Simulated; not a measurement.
# Bi2Ba4Sb4, PBE: a self-consistent calculation at fixed positions

Program: an electronic-structure code (development build), plane waves with its own PAW datasets. The cell is strained, with displaced atoms. It was generated, and needn't be a real material.

## Input

Lengths are in Å, energies in eV and positions fractional. Keys for the starting density, mixing and convergence are left out.

```yaml
crystal:
  lattice:
    - [-2.339088, 3.677902, 4.785102]
    - [7.246893, 3.600153, 4.956874]
    - [2.276859, 3.868387, -4.96321]
  atoms:
    - { symbol: Bi, position: [0.989262, 0.010932, 0.998475] }
    - { symbol: Bi, position: [0.502435, 0.475371, 0.001545] }
    - { symbol: Ba, position: [0.617447, 0.139945, 0.234393] }
    - { symbol: Ba, position: [0.109886, 0.605095, 0.24256] }
    - { symbol: Ba, position: [0.849459, 0.382373, 0.699896] }
    - { symbol: Ba, position: [0.356982, 0.935298, 0.654672] }
    - { symbol: Sb, position: [0.469038, 0.224994, 0.72223] }
    - { symbol: Sb, position: [0.919193, 0.761191, 0.635518] }
    - { symbol: Sb, position: [0.02449, 0.254861, 0.284068] }
    - { symbol: Sb, position: [0.517859, 0.765871, 0.317717] }
kpoints:
  mp_grid: { grid: [3, 2, 3], shift: [0.5, 0.5, 0.0] }
magnetization:
  spin_polarized: false
scf:
  occupations: { method: fermi_dirac }
  lower_state_search: "off"
hamiltonian:
  pseudopotentials: { kind: paw }
  xc: pbe
basis:
  ecutwfc: 420
```

## Result

- Free energy: -74535.5571 eV per cell, -7453.5557 eV per atom (its zero depends on the PAW datasets)
- Energy extrapolated to zero smearing: -74535.5167 eV per cell
- Valence electrons: 130
- k-points at the start of the run: 9
- Spin: not polarised

Electrons near each atom are the smooth valence density's integral over a sphere (radii in Å: Bi 1.40, Ba 1.40, Sb 1.40). The spheres may overlap, only waves up to 11 Å⁻¹ are summed, and the values aren't ionic charges.

| Atom | Electrons |
|---|---|
| Bi 1 | 12.86 |
| Bi 2 | 12.88 |
| Ba 3 | 7.49 |
| Ba 4 | 7.37 |
| Ba 5 | 7.40 |
| Ba 6 | 7.44 |
| Sb 7 | 13.23 |
| Sb 8 | 13.14 |
| Sb 9 | 13.21 |
| Sb 10 | 13.19 |

Long-wave Fourier components of the smooth valence density, as its integral over the cell times exp(-iG·r), in electrons:

| h k l | d, Å | Re | Im |
|---|---|---|---|
| 0 1 0 | 8.733 | 4.54 | -6.74 |
| 0 0 1 | 6.119 | 0.89 | -3.55 |
| 1 1 0 | 5.851 | 7.56 | 0.37 |
| 0 1 1 | 5.657 | -0.12 | -8.37 |
| 1 0 0 | 5.620 | -1.57 | 4.67 |
| 1 0 -1 | 5.319 | 1.66 | 3.12 |
| 1 1 -1 | 4.911 | 47.2 | 9.21 |
| 0 1 -1 | 4.546 | -5.44 | -14.0 |
| 0 2 0 | 4.367 | -19.1 | 1.48 |
| 1 2 0 | 4.344 | -1.88 | -7.03 |
| 1 -1 -1 | 4.247 | -21.9 | -2.82 |
| 1 -1 0 | 4.071 | 8.07 | -2.82 |
| 0 2 1 | 4.016 | 20.2 | 0.94 |
| 1 1 1 | 3.770 | 6.33 | 1.85 |

This state isn't known to be the ground state.
